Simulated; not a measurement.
# MnKNa2O2, r2SCAN: a self-consistent calculation at fixed positions

Program: an electronic-structure code (development build), plane waves with its own PAW datasets. The cell is a known structure type with other elements put in, at an estimated volume. It was generated, and needn't be a real material.

## Input

Lengths are in Å, energies in eV and positions fractional. Keys for the starting density, mixing and convergence are left out.

```yaml
crystal:
  lattice:
    - [0.0, 4.353531, 0.0]
    - [4.353531, 0.0, 0.0]
    - [2.176766, 2.176766, -5.47889]
  atoms:
    - { symbol: Mn, position: [0.0, 0.0, 0.0] }
    - { symbol: K, position: [0.581, 0.581, 0.838] }
    - { symbol: Na, position: [0.266, 0.766, 0.468] }
    - { symbol: Na, position: [0.766, 0.266, 0.468] }
    - { symbol: O, position: [0.833, 0.833, 0.334] }
    - { symbol: O, position: [0.159, 0.159, 0.682] }
kpoints:
  mp_grid: { grid: [5, 5, 4], shift: [0.0, 0.0, 0.5] }
magnetization:
  spin_polarized: false
scf:
  occupations: { method: fermi_dirac, width: 0.0515 }
  lower_state_search: "off"
hamiltonian:
  pseudopotentials: { kind: paw }
  xc: r2scan
basis:
  ecutwfc: 500
```

## Result

- Free energy: -9560.9125 eV per cell, -1593.4854 eV per atom (its zero depends on the PAW datasets)
- Energy extrapolated to zero smearing: -9560.8979 eV per cell
- Valence electrons: 54
- k-points at the start of the run: 30
- Spin: not polarised

Electrons near each atom are the smooth valence density's integral over a sphere (radii in Å: Mn 1.40, K 1.40, Na 1.40, O 0.95). The spheres may overlap, only waves up to 11 Å⁻¹ are summed, and the values aren't ionic charges.

| Atom | Electrons |
|---|---|
| Mn 1 | 15.24 |
| K 2 | 7.91 |
| Na 3 | 8.40 |
| Na 4 | 8.40 |
| O 5 | 5.69 |
| O 6 | 5.68 |

Long-wave Fourier components of the smooth valence density, as its integral over the cell times exp(-iG·r), in electrons:

| h k l | d, Å | Re | Im |
|---|---|---|---|
| 0 0 1 | 5.479 | -3.55 | 3.21 |
| 0 1 0 | 4.046 | 12.0 | 3.23 |
| 0 1 1 | 4.046 | 12.0 | -3.23 |
| 1 0 0 | 4.046 | 12.0 | 3.23 |
| 1 0 1 | 4.046 | 12.0 | -3.23 |
| 1 -1 0 | 3.078 | 11.3 | 0.00 |
| 1 1 1 | 3.078 | 11.3 | 0.00 |
| 0 1 2 | 2.798 | 1.17 | -4.05 |
| 0 1 -1 | 2.798 | 1.17 | 4.05 |
| 1 0 2 | 2.798 | 1.17 | -4.05 |
| 1 0 -1 | 2.798 | 1.17 | 4.05 |
| 0 0 2 | 2.739 | 15.1 | 9.72 |
| 1 1 0 | 2.684 | 20.4 | -6.61 |
| 1 -1 1 | 2.684 | 20.4 | 6.61 |

This state isn't known to be the ground state.
